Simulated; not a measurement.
# NaF11Zr2Pd, PBE: a self-consistent calculation at fixed positions

Program: an electronic-structure code (development build), plane waves with its own PAW datasets. The cell is a slab in vacuum. It was generated, and needn't be a real material.

## Input

Lengths are in Å, energies in eV and positions fractional. Keys for the starting density, mixing and convergence are left out.

```yaml
crystal:
  lattice:
    - [7.349142, 0.0, 0.0]
    - [-0.53932, 5.548294, 0.0]
    - [0.0, 0.0, 16.905918]
  atoms:
    - { symbol: Na, position: [0.820676, 0.80141, 0.170185] }
    - { symbol: F, position: [0.296259, 0.680859, 0.049602] }
    - { symbol: F, position: [0.36506, 0.906731, 0.272082] }
    - { symbol: F, position: [0.342279, 0.262742, 0.164034] }
    - { symbol: F, position: [0.574022, 0.015573, 0.138502] }
    - { symbol: F, position: [0.085502, 0.549967, 0.183413] }
    - { symbol: Zr, position: [0.132405, 0.400553, 0.084137] }
    - { symbol: Zr, position: [0.519857, 0.20842, 0.235607] }
    - { symbol: Pd, position: [0.489599, 0.945586, 0.017032] }
    - { symbol: F, position: [0.72543, 0.988528, 0.261545] }
    - { symbol: F, position: [0.920342, 0.578515, 0.066249] }
    - { symbol: F, position: [0.281781, 0.204315, 0.013848] }
    - { symbol: F, position: [0.681373, 0.753942, 0.01536] }
    - { symbol: F, position: [0.982037, 0.113142, 0.114857] }
    - { symbol: F, position: [0.664472, 0.457144, 0.202447] }
kpoints:
  mp_grid: { grid: [3, 3, 1], shift: [0.5, 0.5, 0.0] }
magnetization:
  spin_polarized: false
scf:
  occupations: { method: fermi_dirac }
  lower_state_search: "off"
hamiltonian:
  pseudopotentials: { kind: paw }
  xc: pbe
basis:
  ecutwfc: 420
```

## Result

- Free energy: -25728.8220 eV per cell, -1715.2548 eV per atom (its zero depends on the PAW datasets)
- Energy extrapolated to zero smearing: -25728.7856 eV per cell
- Valence electrons: 128
- k-points at the start of the run: 5
- Spin: not polarised

Electrons near each atom are the smooth valence density's integral over a sphere (radii in Å: Na 1.40, F 0.96, Zr 1.40, Pd 1.40). The spheres may overlap, only waves up to 11 Å⁻¹ are summed, and the values aren't ionic charges.

| Atom | Electrons |
|---|---|
| Na 1 | 8.54 |
| F 2 | 6.77 |
| F 3 | 6.69 |
| F 4 | 6.84 |
| F 5 | 6.74 |
| F 6 | 6.75 |
| Zr 7 | 10.77 |
| Zr 8 | 11.13 |
| Pd 9 | 17.27 |
| F 10 | 6.72 |
| F 11 | 6.74 |
| F 12 | 6.73 |
| F 13 | 6.66 |
| F 14 | 6.75 |
| F 15 | 6.85 |

Long-wave Fourier components of the smooth valence density, as its integral over the cell times exp(-iG·r), in electrons:

| h k l | d, Å | Re | Im |
|---|---|---|---|
| 0 0 1 | 16.906 | 76.5 | -76.0 |
| 0 0 2 | 8.453 | 3.09 | -59.0 |
| 1 0 0 | 7.315 | -22.1 | -1.35 |
| 1 0 1 | 6.713 | -3.53 | 3.08 |
| 1 0 -1 | 6.713 | -14.0 | -17.2 |
| 0 0 3 | 5.635 | -0.56 | -10.3 |
| 0 1 0 | 5.548 | 16.3 | 1.29 |
| 1 0 2 | 5.531 | -0.21 | -21.4 |
| 1 0 -2 | 5.531 | 2.18 | -7.70 |
| 0 1 1 | 5.272 | 0.21 | -2.77 |
| 0 1 -1 | 5.272 | 10.8 | 12.6 |
| 1 -1 0 | 4.642 | -14.9 | 6.35 |
| 0 1 2 | 4.638 | -3.86 | 17.8 |
| 0 1 -2 | 4.638 | 3.78 | 6.27 |

This state isn't known to be the ground state.
